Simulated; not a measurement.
# Tl4I4O16, a composed functional: a self-consistent calculation at fixed positions

Program: an electronic-structure code (development build), plane waves with its own PAW datasets. The cell is disordered. It was generated, and needn't be a real material.

## Input

Lengths are in Å, energies in eV and positions fractional. Keys for the starting density, mixing and convergence are left out.

```yaml
crystal:
  lattice:
    - [9.11122, 1.232304, -0.926183]
    - [-0.124898, 6.858808, -0.246298]
    - [-1.261451, -1.321099, 8.910632]
  atoms:
    - { symbol: Tl, position: [0.644817, 0.442191, 0.715037] }
    - { symbol: Tl, position: [0.291293, 0.708422, 0.655682] }
    - { symbol: Tl, position: [0.04258, 0.627036, 0.082883] }
    - { symbol: Tl, position: [0.375435, 0.212754, 0.337303] }
    - { symbol: I, position: [0.02538, 0.422372, 0.403917] }
    - { symbol: I, position: [0.681577, 0.919556, 0.526402] }
    - { symbol: I, position: [0.960449, 0.155679, 0.879777] }
    - { symbol: I, position: [0.705016, 0.462397, 0.116116] }
    - { symbol: O, position: [0.171985, 0.112406, 0.588196] }
    - { symbol: O, position: [0.003764, 0.058504, 0.185396] }
    - { symbol: O, position: [0.480258, 0.611107, 0.428459] }
    - { symbol: O, position: [0.686223, 0.865252, 0.052564] }
    - { symbol: O, position: [0.828449, 0.782934, 0.819042] }
    - { symbol: O, position: [0.798241, 0.045602, 0.289842] }
    - { symbol: O, position: [0.092628, 0.468427, 0.755936] }
    - { symbol: O, position: [0.469748, 0.846312, 0.141283] }
    - { symbol: O, position: [0.268367, 0.067754, 0.868131] }
    - { symbol: O, position: [0.98554, 0.855088, 0.446825] }
    - { symbol: O, position: [0.213188, 0.951684, 0.071322] }
    - { symbol: O, position: [0.408273, 0.204408, 0.737817] }
    - { symbol: O, position: [0.910897, 0.175721, 0.556969] }
    - { symbol: O, position: [0.439201, 0.256571, 0.041272] }
    - { symbol: O, position: [0.575099, 0.928687, 0.803209] }
    - { symbol: O, position: [0.691833, 0.341907, 0.403476] }
kpoints:
  mp_grid: { grid: [2, 3, 2], shift: [0.0, 0.0, 0.5] }
magnetization:
  spin_polarized: false
scf:
  occupations: { method: fermi_dirac }
  lower_state_search: "off"
hamiltonian:
  pseudopotentials: { kind: paw }
  xc: { exchange: r2scan, correlation: pbe }
basis:
  ecutwfc: 500
```

## Result

- Free energy: -84948.7404 eV per cell, -3539.5309 eV per atom (its zero depends on the PAW datasets)
- Energy extrapolated to zero smearing: -84948.2209 eV per cell
- Valence electrons: 216
- k-points at the start of the run: 6
- Spin: not polarised

Electrons near each atom are the smooth valence density's integral over a sphere (radii in Å: Tl 1.40, I 1.40, O 0.95). The spheres may overlap, only waves up to 11 Å⁻¹ are summed, and the values aren't ionic charges.

| Atom | Electrons |
|---|---|
| Tl 1 | 11.03 |
| Tl 2 | 11.00 |
| Tl 3 | 11.02 |
| Tl 4 | 11.01 |
| I 5 | 14.71 |
| I 6 | 14.65 |
| I 7 | 14.67 |
| I 8 | 14.74 |
| O 9 | 5.13 |
| O 10 | 5.18 |
| O 11 | 5.24 |
| O 12 | 5.09 |
| O 13 | 5.21 |
| O 14 | 5.08 |
| O 15 | 5.19 |
| O 16 | 5.11 |
| O 17 | 5.10 |
| O 18 | 5.16 |
| O 19 | 5.18 |
| O 20 | 5.13 |
| O 21 | 5.16 |
| O 22 | 5.13 |
| O 23 | 5.12 |
| O 24 | 5.18 |

Long-wave Fourier components of the smooth valence density, as its integral over the cell times exp(-iG·r), in electrons:

| h k l | d, Å | Re | Im |
|---|---|---|---|
| 1 0 0 | 8.910 | 10.5 | 17.9 |
| 0 0 1 | 8.693 | -7.23 | 1.95 |
| 1 0 -1 | 7.130 | -2.05 | 3.22 |
| 0 1 0 | 6.735 | 8.44 | -16.6 |
| 0 1 -1 | 5.770 | 5.85 | -5.92 |
| 1 0 1 | 5.591 | 10.2 | -3.23 |
| 1 1 0 | 5.585 | -5.53 | -12.1 |
| 1 1 -1 | 5.432 | -1.78 | -17.1 |
| 1 -1 0 | 5.183 | 1.64 | 3.69 |
| 0 1 1 | 4.967 | 0.16 | 11.5 |
| 1 -1 -1 | 4.493 | 14.9 | -28.6 |
| 2 0 0 | 4.455 | 8.37 | -11.8 |
| 2 0 -1 | 4.415 | 0.22 | 12.1 |
| 1 -1 1 | 4.412 | -8.87 | -21.6 |

This state isn't known to be the ground state.
